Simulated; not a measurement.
# Cu2Si2Sr2, r2SCAN: a self-consistent calculation at fixed positions

Program: an electronic-structure code (development build), plane waves with its own PAW datasets. The cell is a known structure type with other elements put in, at an estimated volume. It was generated, and needn't be a real material.

## Input

Lengths are in Å, energies in eV and positions fractional. Keys for the starting density, mixing and convergence are left out.

```yaml
crystal:
  lattice:
    - [4.25048, 0.0, 0.0]
    - [-2.12524, 3.681027, 0.0]
    - [0.0, 0.0, 7.556752]
  atoms:
    - { symbol: Cu, position: [0.3333, 0.6667, 0.25] }
    - { symbol: Cu, position: [0.6666, 0.3333, 0.75] }
    - { symbol: Si, position: [0.3333, 0.6667, 0.75] }
    - { symbol: Si, position: [0.6666, 0.3333, 0.25] }
    - { symbol: Sr, position: [0.0, 0.0, 0.0] }
    - { symbol: Sr, position: [0.0, 0.0, 0.5] }
kpoints:
  mp_grid: { grid: [5, 5, 3], shift: [0.0, 0.0, 0.0] }
magnetization:
  spin_polarized: false
scf:
  occupations: { method: methfessel_paxton, width: 0.0478 }
  lower_state_search: "off"
hamiltonian:
  pseudopotentials: { kind: paw }
  xc: r2scan
basis:
  ecutwfc: 500
```

## Result

- Free energy: -21652.0270 eV per cell, -3608.6712 eV per atom (its zero depends on the PAW datasets)
- Energy extrapolated to zero smearing: -21652.0275 eV per cell
- Valence electrons: 66
- k-points at the start of the run: 18
- Spin: not polarised

Electrons near each atom are the smooth valence density's integral over a sphere (radii in Å: Cu 1.40, Si 1.40, Sr 1.40). The spheres may overlap, only waves up to 11 Å⁻¹ are summed, and the values aren't ionic charges.

| Atom | Electrons |
|---|---|
| Cu 1 | 18.65 |
| Cu 2 | 18.65 |
| Si 3 | 3.40 |
| Si 4 | 3.40 |
| Sr 5 | 8.16 |
| Sr 6 | 8.16 |

Long-wave Fourier components of the smooth valence density, as its integral over the cell times exp(-iG·r), in electrons:

| h k l | d, Å | Re | Im |
|---|---|---|---|
| 0 0 2 | 3.778 | -23.8 | 0.00 |
| 0 1 0 | 3.681 | -6.08 | 0.00 |
| 1 0 0 | 3.681 | -6.09 | -0.01 |
| 1 -1 0 | 3.681 | -6.09 | -0.01 |
| 0 1 1 | 3.309 | 23.9 | 0.00 |
| 0 1 -1 | 3.309 | -23.9 | 0.00 |
| 1 0 1 | 3.309 | -23.9 | -0.01 |
| 1 0 -1 | 3.309 | 23.9 | 0.01 |
| 1 -1 1 | 3.309 | 23.9 | 0.01 |
| 1 -1 -1 | 3.309 | -23.9 | -0.01 |
| 0 1 2 | 2.637 | 22.2 | 0.00 |
| 0 1 -2 | 2.637 | 22.2 | 0.00 |
| 1 0 2 | 2.637 | 22.2 | 0.00 |
| 1 0 -2 | 2.637 | 22.2 | 0.00 |

This state isn't known to be the ground state.
